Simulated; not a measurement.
# PtCs2Cl6, Hartree-Fock: a self-consistent calculation at fixed positions

Program: an electronic-structure code (development build), plane waves with its own PAW datasets. The cell is strained, with displaced atoms. It was generated, and needn't be a real material.

## Input

Lengths are in Å, energies in eV and positions fractional. Keys for the starting density, mixing and convergence are left out.

```yaml
crystal:
  lattice:
    - [0.166433, 4.959977, 4.988711]
    - [4.968559, 0.063259, 5.091885]
    - [5.167292, 5.261884, -0.135474]
  atoms:
    - { symbol: Pt, position: [0.999467, 0.996588, 0.006332] }
    - { symbol: Cs, position: [0.25536, 0.253772, 0.239905] }
    - { symbol: Cs, position: [0.762926, 0.750757, 0.729792] }
    - { symbol: Cl, position: [0.767826, 0.247164, 0.21389] }
    - { symbol: Cl, position: [0.251859, 0.815207, 0.20164] }
    - { symbol: Cl, position: [0.241438, 0.762303, 0.753757] }
    - { symbol: Cl, position: [0.766274, 0.225742, 0.760414] }
    - { symbol: Cl, position: [0.238187, 0.235498, 0.784638] }
    - { symbol: Cl, position: [0.746979, 0.778151, 0.237597] }
kpoints:
  mp_grid: { grid: [2, 2, 2], shift: [0, 0, 0] }
magnetization:
  spin_polarized: false
scf:
  occupations: { method: cold, width: 0.0189 }
hamiltonian:
  pseudopotentials: { kind: paw }
  xc: hf
basis:
  ecutwfc: 420
```

## Result

The hybrid ran on the mesh above. Its free energy and density were then corrected to a 3×3×3 mesh, by adding the change that a PBE run showed between the two meshes.

- Free energy: -30003.7386 eV per cell, -3333.7487 eV per atom (its zero depends on the PAW datasets)
- Valence electrons: 78
- k-points at the start of the run: 8
- Spin: not polarised

Electrons near each atom are the smooth valence density's integral over a sphere (radii in Å: Pt 1.40, Cs 1.40, Cl 1.28). The spheres may overlap, only waves up to 11 Å⁻¹ are summed, and the values aren't ionic charges.

| Atom | Electrons |
|---|---|
| Pt 1 | 16.82 |
| Cs 2 | 6.69 |
| Cs 3 | 6.68 |
| Cl 4 | 6.31 |
| Cl 5 | 6.32 |
| Cl 6 | 6.26 |
| Cl 7 | 6.25 |
| Cl 8 | 6.24 |
| Cl 9 | 6.26 |

Long-wave Fourier components of the smooth valence density, as the integral over the cell of the density times exp(-iG·r), in electrons:

| h k l | d, Å | Re | Im |
|---|---|---|---|
| 0 0 1 | 6.082 | 20.4 | -0.26 |
| 1 1 1 | 5.874 | 16.2 | -0.08 |
| 0 1 0 | 5.768 | 20.4 | -0.20 |
| 1 0 0 | 5.617 | 17.2 | -0.02 |
| 1 1 0 | 5.104 | 13.5 | -1.46 |
| 1 0 1 | 5.065 | 14.0 | -1.11 |
| 0 1 1 | 4.975 | 13.9 | -3.31 |
| 1 1 2 | 3.685 | 11.8 | -2.62 |
| 0 1 -1 | 3.682 | 13.1 | 0.42 |
| 1 0 -1 | 3.569 | 11.5 | -2.04 |
| 1 2 1 | 3.556 | 10.9 | -0.59 |
| 2 1 1 | 3.514 | 11.2 | 0.93 |
| 1 -1 0 | 3.428 | 11.4 | -0.38 |
| 1 0 2 | 3.157 | 11.5 | -1.35 |

This state isn't known to be the ground state.
